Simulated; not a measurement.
# CoSe4SnCu2S, LDA: a self-consistent calculation at fixed positions

Program: an electronic-structure code (development build), plane waves with its own PAW datasets. The cell is a crystal's, with a point defect. It was generated, and needn't be a real material.

## Input

Lengths are in Å, energies in eV and positions fractional. Keys for the starting density, mixing and convergence are left out.

```yaml
crystal:
  lattice:
    - [-0.010728, 6.067174, -0.001379]
    - [6.078105, -0.010728, 0.003577]
    - [3.030118, 3.0296, -6.07159]
  atoms:
    - { symbol: Co, position: [0.982233, 0.046888, 0.999807] }
    - { symbol: Se, position: [0.334109, 0.381327, 0.764487] }
    - { symbol: Se, position: [0.613541, 0.112102, 0.238276] }
    - { symbol: Se, position: [0.885493, 0.91879, 0.737728] }
    - { symbol: Se, position: [0.103578, 0.654597, 0.242581] }
    - { symbol: Sn, position: [0.471983, 0.426252, 0.022259] }
    - { symbol: Cu, position: [0.765915, 0.306706, 0.458948] }
    - { symbol: Cu, position: [0.22612, 0.730831, 0.486323] }
    - { symbol: S, position: [0.509984, 0.007087, 0.97821] }
kpoints:
  mp_grid: { grid: [4, 4, 3], shift: [0.5, 0.5, 0.5] }
magnetization:
  spin_polarized: false
scf:
  occupations: { method: fermi_dirac }
  lower_state_search: "off"
hamiltonian:
  pseudopotentials: { kind: paw }
  xc: lda
total_charge: 2
basis:
  ecutwfc: 420
```

## Result

- Free energy: -46465.4020 eV per cell, -5162.8224 eV per atom (its zero depends on the PAW datasets)
- Energy extrapolated to zero smearing: -46465.2571 eV per cell
- Valence electrons: 137
- k-points at the start of the run: 24
- Spin: not polarised

Electrons near each atom are the smooth valence density's integral over a sphere (radii in Å: Co 1.39, Se 1.40, Sn 1.40, Cu 1.40, S 1.32). The spheres may overlap, only waves up to 11 Å⁻¹ are summed, and the values aren't ionic charges.

| Atom | Electrons |
|---|---|
| Co 1 | 16.23 |
| Se 2 | 14.86 |
| Se 3 | 14.98 |
| Se 4 | 14.65 |
| Se 5 | 14.81 |
| Sn 6 | 12.21 |
| Cu 7 | 18.04 |
| Cu 8 | 18.14 |
| S 9 | 5.06 |

Long-wave Fourier components of the smooth valence density, as its integral over the cell times exp(-iG·r), in electrons:

| h k l | d, Å | Re | Im |
|---|---|---|---|
| 0 0 1 | 6.073 | -0.60 | -6.99 |
| 0 1 0 | 5.438 | 5.45 | -8.89 |
| 0 1 1 | 5.433 | 17.2 | -9.62 |
| 1 0 1 | 5.429 | -0.24 | 2.04 |
| 1 0 0 | 5.427 | 7.82 | -2.07 |
| 1 -1 0 | 4.302 | -13.3 | 0.74 |
| 1 1 1 | 4.286 | -11.9 | 4.29 |
| 1 -1 1 | 3.512 | 35.5 | 56.3 |
| 1 -1 -1 | 3.508 | 57.3 | -42.3 |
| 1 1 0 | 3.503 | 46.3 | 46.7 |
| 1 1 2 | 3.501 | 50.1 | -38.7 |
| 0 1 -1 | 3.371 | 12.0 | -12.8 |
| 1 0 2 | 3.368 | 0.33 | 1.18 |
| 0 1 2 | 3.368 | 3.08 | -8.98 |

This state isn't known to be the ground state.
